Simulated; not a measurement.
# Bi2CN5, a composed functional: a self-consistent calculation at fixed positions

Program: an electronic-structure code (development build), plane waves with its own PAW datasets. The cell is a known structure type with other elements put in, at an estimated volume. It was generated, and needn't be a real material.

## Input

Lengths are in Å, energies in eV and positions fractional. Keys for the starting density, mixing and convergence are left out.

```yaml
crystal:
  lattice:
    - [0.0, 3.850555, 0.0]
    - [3.853546, 0.0, 0.0]
    - [1.926773, 1.925278, -6.817237]
  atoms:
    - { symbol: Bi, position: [0.0, 0.0, 0.0] }
    - { symbol: Bi, position: [0.68433, 0.68433, 0.63134] }
    - { symbol: C, position: [0.338, 0.338, 0.324] }
    - { symbol: "N", position: [0.604, 0.104, 0.792] }
    - { symbol: "N", position: [0.102, 0.602, 0.796] }
    - { symbol: "N", position: [0.591, 0.305, 0.39] }
    - { symbol: "N", position: [0.019, 0.305, 0.39] }
    - { symbol: "N", position: [0.443, 0.443, 0.114] }
kpoints:
  mp_grid: { grid: [3, 3, 2], shift: [0, 0, 0] }
magnetization:
  spin_polarized: false
scf:
  occupations: { method: methfessel_paxton, width: 0.0163 }
hamiltonian:
  pseudopotentials: { kind: paw }
  xc: { exchange: pbe, correlation: pbe, exx: { coeff: 0.062 } }
basis:
  ecutwfc: 420
```

## Result

The hybrid ran on the mesh above. Its free energy and density were then corrected to a 5×5×3 mesh, by adding the change that a PBE run showed between the two meshes.

- Free energy: -26949.9915 eV per cell, -3368.7489 eV per atom (its zero depends on the PAW datasets)
- Valence electrons: 59
- k-points at the start of the run: 10
- Spin: not polarised

Electrons near each atom are the smooth valence density's integral over a sphere (radii in Å: Bi 1.40, C 1.06, N 1.02). The spheres may overlap, only waves up to 11 Å⁻¹ are summed, and the values aren't ionic charges.

| Atom | Electrons |
|---|---|
| Bi 1 | 12.68 |
| Bi 2 | 12.91 |
| C 3 | 6.09 |
| N 4 | 4.75 |
| N 5 | 4.75 |
| N 6 | 5.41 |
| N 7 | 5.41 |
| N 8 | 4.83 |

Long-wave Fourier components of the smooth valence density, as its integral over the cell times exp(-iG·r), in electrons:

| h k l | d, Å | Re | Im |
|---|---|---|---|
| 0 0 1 | 6.817 | 1.52 | 6.43 |
| 0 1 0 | 3.708 | -1.88 | -2.19 |
| 0 1 1 | 3.708 | -1.88 | 2.18 |
| 1 0 0 | 3.706 | 1.21 | 6.74 |
| 1 0 1 | 3.706 | 1.21 | -6.74 |
| 0 0 2 | 3.409 | 2.49 | 0.44 |
| 0 1 2 | 2.939 | 20.9 | 2.10 |
| 0 1 -1 | 2.939 | 20.9 | -2.10 |
| 1 0 -1 | 2.938 | 14.4 | -6.46 |
| 1 0 2 | 2.938 | 14.4 | 6.46 |
| 1 1 1 | 2.724 | 11.6 | 0.00 |
| 1 -1 0 | 2.724 | 11.6 | 0.00 |
| 1 1 2 | 2.529 | 2.74 | -3.65 |
| 1 -1 1 | 2.529 | 2.74 | -3.66 |

This state isn't known to be the ground state.
